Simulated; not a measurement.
# GaSi7Re8La4, PBE: a self-consistent calculation at fixed positions

Program: an electronic-structure code (development build), plane waves with its own PAW datasets. The cell is a crystal's, with a point defect. It was generated, and needn't be a real material.

## Input

Lengths are in Å, energies in eV and positions fractional. Keys for the starting density, mixing and convergence are left out.

```yaml
crystal:
  lattice:
    - [0.03177, 7.987018, 0.051723]
    - [4.05929, 0.016232, -0.011457]
    - [2.06604, 1.939244, -10.06967]
  atoms:
    - { symbol: Ga, position: [0.294303, 0.365288, 0.288565] }
    - { symbol: Si, position: [0.79734, 0.38175, 0.286641] }
    - { symbol: Si, position: [0.18986, 0.643588, 0.719189] }
    - { symbol: Si, position: [0.70341, 0.640409, 0.714169] }
    - { symbol: Re, position: [0.473343, 0.703086, 0.572438], spin: 2.0 }
    - { symbol: Re, position: [0.982112, 0.713021, 0.576213], spin: 2.0 }
    - { symbol: Re, position: [0.02778, 0.284112, 0.426692], spin: 2.0 }
    - { symbol: Re, position: [0.521413, 0.295335, 0.41802], spin: 2.0 }
    - { symbol: Re, position: [0.221131, 0.233237, 0.576572], spin: 2.0 }
    - { symbol: Re, position: [0.739402, 0.213716, 0.574795], spin: 2.0 }
    - { symbol: Re, position: [0.261457, 0.778248, 0.431296], spin: 2.0 }
    - { symbol: Re, position: [0.759121, 0.790799, 0.420176], spin: 2.0 }
    - { symbol: La, position: [0.074615, 0.924056, 0.170826] }
    - { symbol: La, position: [0.581524, 0.932517, 0.172106] }
    - { symbol: La, position: [0.411798, 0.105457, 0.8185] }
    - { symbol: La, position: [0.914856, 0.087489, 0.832407] }
    - { symbol: Si, position: [0.35726, 0.457582, 0.067828] }
    - { symbol: Si, position: [0.856109, 0.477476, 0.065382] }
    - { symbol: Si, position: [0.147704, 0.540773, 0.930018] }
    - { symbol: Si, position: [0.652325, 0.543018, 0.929624] }
kpoints:
  mp_grid: { grid: [3, 5, 2], shift: [0.5, 0.5, 0.5] }
magnetization:
  spin_polarized: true
scf:
  occupations: { method: fermi_dirac, width: 0.0864 }
hamiltonian:
  pseudopotentials: { kind: paw }
  xc: pbe
basis:
  ecutwfc: 420
```

## Result

- Free energy: -120182.1716 eV per cell, -6009.1086 eV per atom (its zero depends on the PAW datasets)
- Energy extrapolated to zero smearing: -120182.0719 eV per cell
- Valence electrons: 205
- k-points at the start of the run: 15
- Spin: collinear, with every site's spin moment under 0.01 μB

Electrons near each atom are the smooth valence density's integral over a sphere (radii in Å: Ga 1.40, Si 1.40, Re 1.40, La 1.40). The spheres may overlap, only waves up to 11 Å⁻¹ are summed, and the values aren't ionic charges.

| Atom | Electrons |
|---|---|
| Ga 1 | 13.17 |
| Si 2 | 4.31 |
| Si 3 | 4.36 |
| Si 4 | 4.23 |
| Re 5 | 14.27 |
| Re 6 | 14.40 |
| Re 7 | 14.42 |
| Re 8 | 14.26 |
| Re 9 | 14.46 |
| Re 10 | 14.24 |
| Re 11 | 14.49 |
| Re 12 | 14.28 |
| La 13 | 8.41 |
| La 14 | 8.43 |
| La 15 | 8.41 |
| La 16 | 8.45 |
| Si 17 | 3.65 |
| Si 18 | 3.77 |
| Si 19 | 3.81 |
| Si 20 | 3.76 |

Long-wave Fourier components of the smooth valence density, as its integral over the cell times exp(-iG·r), in electrons:

| h k l | d, Å | Re | Im |
|---|---|---|---|
| 0 0 1 | 10.076 | -74.5 | -8.59 |
| 1 0 0 | 7.854 | -0.38 | -9.22 |
| 1 0 1 | 6.826 | -6.65 | 7.82 |
| 1 0 -1 | 5.711 | 6.76 | -0.24 |
| 0 0 2 | 5.038 | 28.4 | 4.33 |
| 1 0 2 | 4.642 | 6.60 | 3.02 |
| 0 1 1 | 3.984 | 5.76 | 5.42 |
| 0 1 0 | 3.975 | -0.39 | -7.69 |
| 1 0 -2 | 3.928 | 0.88 | 8.54 |
| 2 0 0 | 3.927 | -4.45 | 1.90 |
| 2 0 1 | 3.907 | -0.38 | 7.63 |
| 1 1 1 | 3.615 | 6.89 | 3.11 |
| 1 -1 0 | 3.589 | 9.32 | 6.09 |
| 1 1 0 | 3.505 | -3.44 | 9.00 |

This state isn't known to be the ground state.
